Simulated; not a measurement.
# GeCsI3, a composed functional: a self-consistent calculation at fixed positions

Program: an electronic-structure code (development build), plane waves with its own PAW datasets. The cell is a known structure type with other elements put in, at an estimated volume, with no exact symmetry. It was generated, and needn't be a real material.

## Input

Lengths are in Å, energies in eV and positions fractional. Keys for the starting density, mixing and convergence are left out.

```yaml
crystal:
  lattice:
    - [6.2081005, 0.11770827, 0.04523785]
    - [0.11770827, 6.38271946, -0.05096675]
    - [0.04523785, -0.05096675, 6.24249725]
  atoms:
    - { symbol: Ge, position: [0.057154, 0.979082, 0.012289] }
    - { symbol: Cs, position: [0.496334, 0.529847, 0.482506] }
    - { symbol: I, position: [0.505372, 0.017372, 0.003245] }
    - { symbol: I, position: [0.000689, 0.587798, 0.025996] }
    - { symbol: I, position: [0.100503, 0.977964, 0.482945] }
kpoints:
  mp_grid: { grid: [3, 3, 3], shift: [0.5, 0.0, 0.5] }
magnetization:
  spin_polarized: false
scf:
  occupations: { method: fermi_dirac, width: 0.0503 }
  lower_state_search: "off"
hamiltonian:
  pseudopotentials: { kind: paw }
  xc:
    exchange: { pbe: { weight: 1.0, kappa: 1.27, mu: 0.2335 } }
    correlation: { pbe: { weight: 1.0, beta: 0.0726 } }
basis:
  ecutwfc: 420
```

## Result

- Free energy: -32590.6712 eV per cell, -6518.1342 eV per atom (its zero depends on the PAW datasets)
- Energy extrapolated to zero smearing: -32590.6712 eV per cell
- Valence electrons: 74
- k-points at the start of the run: 14
- Spin: not polarised

Electrons near each atom are the smooth valence density's integral over a sphere (radii in Å: Ge 1.40, Cs 1.40, I 1.40). The spheres may overlap, only waves up to 11 Å⁻¹ are summed, and the values aren't ionic charges.

| Atom | Electrons |
|---|---|
| Ge 1 | 12.57 |
| Cs 2 | 6.68 |
| I 3 | 15.09 |
| I 4 | 15.16 |
| I 5 | 15.10 |

Long-wave Fourier components of the smooth valence density, as its integral over the cell times exp(-iG·r), in electrons:

| h k l | d, Å | Re | Im |
|---|---|---|---|
| 0 1 0 | 6.379 | 22.9 | 11.2 |
| 0 0 1 | 6.241 | 20.6 | -6.00 |
| 1 0 0 | 6.204 | 17.0 | -12.9 |
| 1 1 0 | 4.533 | 3.57 | -0.82 |
| 0 1 -1 | 4.498 | 3.81 | 4.22 |
| 1 0 1 | 4.434 | 3.78 | 1.04 |
| 0 1 1 | 4.425 | 6.81 | 3.90 |
| 1 0 -1 | 4.368 | 6.07 | 7.46 |
| 1 -1 0 | 4.366 | 0.17 | -21.1 |
| 1 1 -1 | 3.669 | -26.0 | 12.2 |
| 1 1 1 | 3.667 | -25.6 | 11.2 |
| 1 -1 1 | 3.615 | -26.7 | -4.73 |
| 1 -1 -1 | 3.542 | -21.9 | -4.29 |
| 0 2 0 | 3.189 | 38.0 | -7.73 |

This state isn't known to be the ground state.
